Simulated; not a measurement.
# Si4Au8, a composed functional: a self-consistent calculation at fixed positions

Program: an electronic-structure code (development build), plane waves with its own PAW datasets. The cell is a known structure type with other elements put in, at an estimated volume. It was generated, and needn't be a real material.

## Input

Lengths are in Å, energies in eV and positions fractional. Keys for the starting density, mixing and convergence are left out.

```yaml
crystal:
  lattice:
    - [3.16459, 0.0, 0.0]
    - [1.582295, -8.914568, 0.0]
    - [0.0, 0.0, -6.923715]
  atoms:
    - { symbol: Si, position: [0.291, 0.418, 0.229] }
    - { symbol: Si, position: [0.709, 0.582, 0.729] }
    - { symbol: Au, position: [0.321, 0.358, 0.594] }
    - { symbol: Au, position: [0.679, 0.642, 0.094] }
    - { symbol: Au, position: [0.465, 0.07, 0.0] }
    - { symbol: Au, position: [0.535, 0.93, 0.5] }
    - { symbol: Si, position: [0.061, 0.878, 0.193] }
    - { symbol: Si, position: [0.939, 0.122, 0.693] }
    - { symbol: Au, position: [0.171, 0.658, 0.452] }
    - { symbol: Au, position: [0.829, 0.342, 0.952] }
    - { symbol: Au, position: [0.088, 0.824, 0.82] }
    - { symbol: Au, position: [0.912, 0.176, 0.32] }
kpoints:
  mp_grid: { grid: [6, 2, 3], shift: [0.5, 0.0, 0.0] }
magnetization:
  spin_polarized: false
scf:
  occupations: { method: fermi_dirac }
  lower_state_search: "off"
hamiltonian:
  pseudopotentials: { kind: paw }
  xc:
    exchange: { pbe: { weight: 1.0, kappa: 1.24, mu: 0.2403 } }
    correlation: lda
basis:
  ecutwfc: 420
```

## Result

- Free energy: -108913.0741 eV per cell, -9076.0895 eV per atom (its zero depends on the PAW datasets)
- Energy extrapolated to zero smearing: -108912.9908 eV per cell
- Valence electrons: 168
- k-points at the start of the run: 12
- Spin: not polarised

Electrons near each atom are the smooth valence density's integral over a sphere (radii in Å: Si 1.40, Au 1.40). The spheres may overlap, only waves up to 11 Å⁻¹ are summed, and the values aren't ionic charges.

| Atom | Electrons |
|---|---|
| Si 1 | 3.43 |
| Si 2 | 3.43 |
| Au 3 | 18.01 |
| Au 4 | 18.01 |
| Au 5 | 17.98 |
| Au 6 | 17.98 |
| Si 7 | 3.41 |
| Si 8 | 3.41 |
| Au 9 | 18.04 |
| Au 10 | 18.04 |
| Au 11 | 17.97 |
| Au 12 | 17.97 |

Long-wave Fourier components of the smooth valence density, as its integral over the cell times exp(-iG·r), in electrons:

| h k l | d, Å | Re | Im |
|---|---|---|---|
| 0 1 0 | 8.915 | 5.37 | 0.00 |
| 0 1 1 | 5.468 | -3.25 | -5.46 |
| 0 1 -1 | 5.468 | 3.25 | -5.46 |
| 0 2 0 | 4.457 | -14.9 | 0.00 |
| 0 2 1 | 3.748 | -36.3 | -8.51 |
| 0 2 -1 | 3.748 | 36.3 | -8.51 |
| 0 0 2 | 3.462 | 36.0 | 8.09 |
| 0 1 2 | 3.227 | -1.00 | 14.7 |
| 0 1 -2 | 3.227 | -1.00 | -14.7 |
| 1 0 0 | 3.116 | -0.43 | 0.00 |
| 1 1 0 | 3.116 | -0.41 | 0.00 |
| 0 3 0 | 2.971 | 25.2 | 0.00 |
| 1 0 1 | 2.841 | 13.6 | 25.1 |
| 1 0 -1 | 2.841 | -13.6 | 25.1 |

This state isn't known to be the ground state.
